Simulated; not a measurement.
# ErCo2B2, r2SCAN: a self-consistent calculation at fixed positions

Program: an electronic-structure code (development build), plane waves with its own PAW datasets. The cell is a known structure type with other elements put in, then strained and with its atoms displaced. It was generated, and needn't be a real material.

## Input

Lengths are in Å, energies in eV and positions fractional. Keys for the starting density, mixing and convergence are left out.

```yaml
crystal:
  lattice:
    - [0.004689, 3.50844, 0.010235]
    - [3.493332, 0.004689, 0.008068]
    - [1.738905, 1.743746, -4.34356]
  atoms:
    - { symbol: Er, position: [0.022922, 0.969815, 0.98671] }
    - { symbol: Co, position: [0.733383, 0.240742, 0.490483] }
    - { symbol: Co, position: [0.258705, 0.691817, 0.470281] }
    - { symbol: B, position: [0.35474, 0.376624, 0.281589] }
    - { symbol: B, position: [0.637828, 0.593191, 0.766353] }
kpoints:
  mp_grid: { grid: [6, 6, 4], shift: [0.5, 0.0, 0.5] }
magnetization:
  spin_polarized: false
scf:
  occupations: { method: fermi_dirac }
  lower_state_search: standard
hamiltonian:
  pseudopotentials: { kind: paw }
  xc: r2scan
basis:
  ecutwfc: 500
```

## Result

- Free energy: -22673.4356 eV per cell, -4534.6871 eV per atom (its zero depends on the PAW datasets)
- Energy extrapolated to zero smearing: -22673.2475 eV per cell
- Valence electrons: 62
- k-points at the start of the run: 72
- Spin: not polarised

Electrons near each atom are the smooth valence density's integral over a sphere (radii in Å: Er 1.40, Co 1.39, B 1.15). The spheres may overlap, only waves up to 11 Å⁻¹ are summed, and the values aren't ionic charges.

| Atom | Electrons |
|---|---|
| Er 1 | 20.24 |
| Co 2 | 17.67 |
| Co 3 | 17.85 |
| B 4 | 3.68 |
| B 5 | 2.87 |

Long-wave Fourier components of the smooth valence density, as its integral over the cell times exp(-iG·r), in electrons:

| h k l | d, Å | Re | Im |
|---|---|---|---|
| 0 0 1 | 4.353 | -11.6 | -2.11 |
| 1 0 0 | 3.261 | 11.1 | -2.32 |
| 1 0 1 | 3.248 | 13.3 | -0.55 |
| 0 1 0 | 3.247 | 8.60 | 1.81 |
| 0 1 1 | 3.237 | 18.3 | 6.14 |
| 1 1 1 | 2.479 | -6.50 | -6.42 |
| 1 -1 0 | 2.472 | -7.79 | -0.12 |
| 1 0 -1 | 2.243 | 15.4 | -2.68 |
| 0 1 -1 | 2.237 | 14.3 | 1.60 |
| 1 0 2 | 2.230 | 13.4 | 0.25 |
| 0 1 2 | 2.227 | 6.69 | 1.12 |
| 0 0 2 | 2.176 | 29.3 | 7.28 |
| 1 1 0 | 2.161 | 30.8 | 5.37 |
| 1 -1 -1 | 2.150 | 28.2 | -10.4 |

This state isn't known to be the ground state.
